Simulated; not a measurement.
# BiO2H4, PBE0: a self-consistent calculation at fixed positions

Program: an electronic-structure code (development build), plane waves with its own PAW datasets. The system is an isolated atom, molecule or cluster in a periodic box.

## Input

Lengths are in Å, energies in eV and positions fractional. Keys for the starting density, mixing and convergence are left out.

```yaml
crystal:
  lattice:
    - [12.891847, 0.0, 0.0]
    - [0.0, 12.891847, 0.0]
    - [0.0, 0.0, 12.891847]
  atoms:
    - { symbol: Bi, position: [0.5, 0.5, 0.5] }
    - { symbol: O, position: [0.63352964, 0.5, 0.592633587] }
    - { symbol: H, position: [0.636312578, 0.5, 0.667823457] }
    - { symbol: H, position: [0.704932693, 0.5, 0.568908802] }
    - { symbol: O, position: [0.36647036, 0.5, 0.592633587] }
    - { symbol: H, position: [0.363687422, 0.5, 0.667823457] }
    - { symbol: H, position: [0.295067307, 0.5, 0.568908802] }
kpoints:
  mp_grid: { grid: [1, 1, 1], shift: [0, 0, 0] }
magnetization:
  spin_polarized: false
scf:
  occupations: { method: fermi_dirac }
hamiltonian:
  pseudopotentials: { kind: paw }
  xc: pbe0
total_charge: -1
basis:
  ecutwfc: 420
```

## Result

- Free energy: -13591.6827 eV per cell, -1941.6690 eV per atom (its zero depends on the PAW datasets)
- Valence electrons: 32
- k-points at the start of the run: 1
- Spin: not polarised

Electrons near each atom are the smooth valence density's integral over a sphere (radii in Å: Bi 1.40, O 0.95, H 0.66). The spheres may overlap, only waves up to 11 Å⁻¹ are summed, and the values aren't ionic charges.

| Atom | Electrons |
|---|---|
| Bi 1 | 12.96 |
| O 2 | 6.07 |
| H 3 | 1.02 |
| H 4 | 1.04 |
| O 5 | 6.07 |
| H 6 | 1.02 |
| H 7 | 1.04 |

Long-wave Fourier components of the smooth valence density, as its integral over the cell times exp(-iG·r), in electrons:

| h k l | d, Å | Re | Im |
|---|---|---|---|
| 0 0 1 | 12.892 | -27.3 | 9.23 |
| 0 1 0 | 12.892 | -30.5 | 0.00 |
| 1 0 0 | 12.892 | -24.6 | 0.00 |
| 0 1 1 | 9.116 | 26.2 | -8.87 |
| 0 1 -1 | 9.116 | 26.2 | 8.87 |
| 1 0 1 | 9.116 | 21.7 | -5.49 |
| 1 0 -1 | 9.116 | 21.7 | 5.49 |
| 1 1 0 | 9.116 | 23.5 | 0.00 |
| 1 -1 0 | 9.116 | 23.5 | 0.00 |
| 1 1 1 | 7.443 | -20.8 | 5.35 |
| 1 1 -1 | 7.443 | -20.8 | -5.35 |
| 1 -1 1 | 7.443 | -20.8 | 5.35 |
| 1 -1 -1 | 7.443 | -20.8 | -5.35 |
| 0 0 2 | 6.446 | 17.5 | -13.0 |

This state isn't known to be the ground state.
